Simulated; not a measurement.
# Bi2O6Al2, PBE: a self-consistent calculation at fixed positions

Program: an electronic-structure code (development build), plane waves with its own PAW datasets. The cell is strained, with displaced atoms. It was generated, and needn't be a real material.

## Input

Lengths are in Å, energies in eV and positions fractional. Keys for the starting density, mixing and convergence are left out.

```yaml
crystal:
  lattice:
    - [2.599724, 4.628403, -0.021473]
    - [-2.740423, 4.709636, -0.026846]
    - [0.051363, -3.135849, 4.467701]
  atoms:
    - { symbol: Bi, position: [0.996093, 0.023354, 0.993495] }
    - { symbol: Bi, position: [0.426422, 0.502019, 0.476026] }
    - { symbol: O, position: [0.485101, 0.456511, 0.893511] }
    - { symbol: O, position: [0.965012, 0.456299, 0.846254] }
    - { symbol: O, position: [0.447638, 0.930048, 0.809684] }
    - { symbol: O, position: [0.399427, 0.943874, 0.336245] }
    - { symbol: O, position: [0.916046, 0.994998, 0.355554] }
    - { symbol: O, position: [0.968413, 0.480158, 0.406947] }
    - { symbol: Al, position: [0.234394, 0.254102, 0.716239] }
    - { symbol: Al, position: [0.694314, 0.750245, 0.174524] }
kpoints:
  mp_grid: { grid: [4, 4, 4], shift: [0.0, 0.0, 0.5] }
magnetization:
  spin_polarized: false
scf:
  occupations: { method: fermi_dirac }
  lower_state_search: "off"
hamiltonian:
  pseudopotentials: { kind: paw }
  xc: pbe
basis:
  ecutwfc: 420
```

## Result

- Free energy: -29275.4949 eV per cell, -2927.5495 eV per atom (its zero depends on the PAW datasets)
- Energy extrapolated to zero smearing: -29275.4949 eV per cell
- Valence electrons: 72
- k-points at the start of the run: 32
- Spin: not polarised

Electrons near each atom are the smooth valence density's integral over a sphere (radii in Å: Bi 1.40, O 0.95, Al 1.40). The spheres may overlap, only waves up to 11 Å⁻¹ are summed, and the values aren't ionic charges.

| Atom | Electrons |
|---|---|
| Bi 1 | 12.78 |
| Bi 2 | 12.72 |
| O 3 | 5.84 |
| O 4 | 5.85 |
| O 5 | 5.83 |
| O 6 | 5.85 |
| O 7 | 5.74 |
| O 8 | 5.73 |
| Al 9 | 5.20 |
| Al 10 | 3.74 |

Long-wave Fourier components of the smooth valence density, as its integral over the cell times exp(-iG·r), in electrons:

| h k l | d, Å | Re | Im |
|---|---|---|---|
| 0 0 1 | 4.451 | -0.87 | -0.06 |
| 0 1 0 | 4.420 | -0.54 | -0.72 |
| 1 1 -1 | 4.420 | 1.19 | -1.54 |
| 1 0 0 | 4.323 | 1.30 | -4.91 |
| 0 1 -1 | 3.853 | 9.59 | 3.85 |
| 1 1 0 | 3.807 | 9.60 | -4.59 |
| 1 0 -1 | 3.780 | 8.32 | 7.84 |
| 1 1 -2 | 2.729 | 13.0 | 7.13 |
| 1 2 -1 | 2.724 | 5.51 | 2.18 |
| 0 1 1 | 2.712 | 10.3 | -7.58 |
| 1 0 1 | 2.692 | 7.53 | -1.28 |
| 1 -1 0 | 2.669 | 4.62 | 4.98 |
| 2 1 -1 | 2.654 | 4.75 | 2.04 |
| 1 2 -2 | 2.334 | -1.84 | -3.86 |

This state isn't known to be the ground state.
